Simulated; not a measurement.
# S, PBE: a self-consistent calculation at fixed positions

Program: an electronic-structure code (development build), plane waves with its own PAW datasets. The system is an isolated atom, molecule or cluster in a periodic box.

## Input

Lengths are in Å, energies in eV and positions fractional. Keys for the starting density, mixing and convergence are left out.

```yaml
crystal:
  lattice:
    - [8.867583, 0.0, 0.0]
    - [0.0, 9.619435, 0.0]
    - [0.0, 0.0, 8.732171]
  atoms:
    - { symbol: S, position: [0.228235, 0.271032, 0.191297] }
kpoints:
  mp_grid: { grid: [1, 1, 1], shift: [0.0, 0.0, 0.0] }
magnetization:
  spin_polarized: false
scf:
  occupations: { method: fermi_dirac, width: 0.098 }
  lower_state_search: "off"
hamiltonian:
  pseudopotentials: { kind: paw }
  xc: pbe
basis:
  ecutwfc: 420
```

## Result

- Free energy: -898.3420 eV per cell, -898.3420 eV per atom (its zero depends on the PAW datasets)
- Energy extrapolated to zero smearing: -898.1548 eV per cell
- Valence electrons: 6
- k-points at the start of the run: 1
- Spin: not polarised

Electrons near each atom are the smooth valence density's integral over a sphere (radii in Å: S 1.32). The spheres may overlap, only waves up to 11 Å⁻¹ are summed, and the values aren't ionic charges.

| Atom | Electrons |
|---|---|
| S 1 | 4.69 |

Long-wave Fourier components of the smooth valence density, as its integral over the cell times exp(-iG·r), in electrons:

| h k l | d, Å | Re | Im |
|---|---|---|---|
| 0 1 0 | 9.619 | -0.72 | -5.43 |
| 1 0 0 | 8.868 | 0.74 | -5.35 |
| 0 0 1 | 8.732 | 1.94 | -5.02 |
| 1 1 0 | 6.520 | -4.94 | -0.02 |
| 1 -1 0 | 6.520 | 4.76 | 1.31 |
| 0 1 1 | 6.466 | -4.79 | -1.15 |
| 0 1 -1 | 6.466 | 4.32 | -2.36 |
| 1 0 1 | 6.222 | -4.24 | -2.35 |
| 1 0 -1 | 6.222 | 4.72 | -1.11 |
| 1 1 1 | 5.224 | -1.62 | 4.14 |
| 1 1 -1 | 5.224 | -1.58 | -4.15 |
| 1 -1 1 | 5.224 | 2.65 | -3.57 |
| 1 -1 -1 | 5.224 | 0.44 | 4.42 |
| 0 2 0 | 4.810 | -4.07 | 1.10 |

This state isn't known to be the ground state.
